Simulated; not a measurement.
# Se4Si2Tl2, PBE: a self-consistent calculation at fixed positions

Program: an electronic-structure code (development build), plane waves with its own PAW datasets. The cell is a known structure type with other elements put in, then strained and with its atoms displaced. It was generated, and needn't be a real material.

## Input

Lengths are in Å, energies in eV and positions fractional. Keys for the starting density, mixing and convergence are left out.

```yaml
crystal:
  lattice:
    - [-3.91006, 3.845808, 3.240154]
    - [3.800001, -3.996637, 3.288055]
    - [3.928331, 4.014908, -3.417366]
  atoms:
    - { symbol: Se, position: [0.673288, 0.202303, 0.884335] }
    - { symbol: Se, position: [0.187666, 0.357086, 0.486271] }
    - { symbol: Se, position: [0.260361, 0.810589, 0.182908] }
    - { symbol: Se, position: [0.824523, 0.685453, 0.466606] }
    - { symbol: Si, position: [0.251006, 0.227185, 0.004196] }
    - { symbol: Si, position: [0.77638, 0.712637, 0.022681] }
    - { symbol: Tl, position: [0.787306, 0.243035, 0.510568] }
    - { symbol: Tl, position: [0.259879, 0.732779, 0.504832] }
kpoints:
  mp_grid: { grid: [4, 4, 3], shift: [0.5, 0.5, 0.5] }
magnetization:
  spin_polarized: false
scf:
  occupations: { method: cold, width: 0.0741 }
  lower_state_search: "off"
hamiltonian:
  pseudopotentials: { kind: paw }
  xc: pbe
basis:
  ecutwfc: 420
```

## Result

- Free energy: -46030.2844 eV per cell, -5753.7855 eV per atom (its zero depends on the PAW datasets)
- Energy extrapolated to zero smearing: -46030.2840 eV per cell
- Valence electrons: 98
- k-points at the start of the run: 24
- Spin: not polarised

Electrons near each atom are the smooth valence density's integral over a sphere (radii in Å: Se 1.40, Si 1.40, Tl 1.40). The spheres may overlap, only waves up to 11 Å⁻¹ are summed, and the values aren't ionic charges.

| Atom | Electrons |
|---|---|
| Se 1 | 14.94 |
| Se 2 | 15.45 |
| Se 3 | 15.18 |
| Se 4 | 14.97 |
| Si 5 | 2.57 |
| Si 6 | 2.69 |
| Tl 7 | 11.45 |
| Tl 8 | 11.90 |

Long-wave Fourier components of the smooth valence density, as its integral over the cell times exp(-iG·r), in electrons:

| h k l | d, Å | Re | Im |
|---|---|---|---|
| 0 0 1 | 5.517 | -27.1 | -7.05 |
| 1 -1 0 | 5.498 | -26.6 | -2.19 |
| 0 1 -1 | 5.133 | -3.33 | -6.24 |
| 1 0 -1 | 5.067 | 1.46 | 9.45 |
| 1 0 0 | 4.908 | 6.18 | -2.21 |
| 0 1 0 | 4.903 | -5.63 | 1.41 |
| 1 -1 1 | 3.927 | -11.3 | -10.1 |
| 1 -1 -1 | 3.862 | -4.52 | -8.86 |
| 1 1 -1 | 3.260 | 24.9 | 0.76 |
| 0 1 -2 | 3.162 | -29.4 | -4.66 |
| 1 0 -2 | 3.130 | 29.8 | 9.28 |
| 1 -2 1 | 3.114 | 32.0 | 9.11 |
| 2 -1 -1 | 3.070 | -31.5 | -7.76 |
| 2 -1 0 | 3.049 | 24.3 | 3.90 |

This state isn't known to be the ground state.
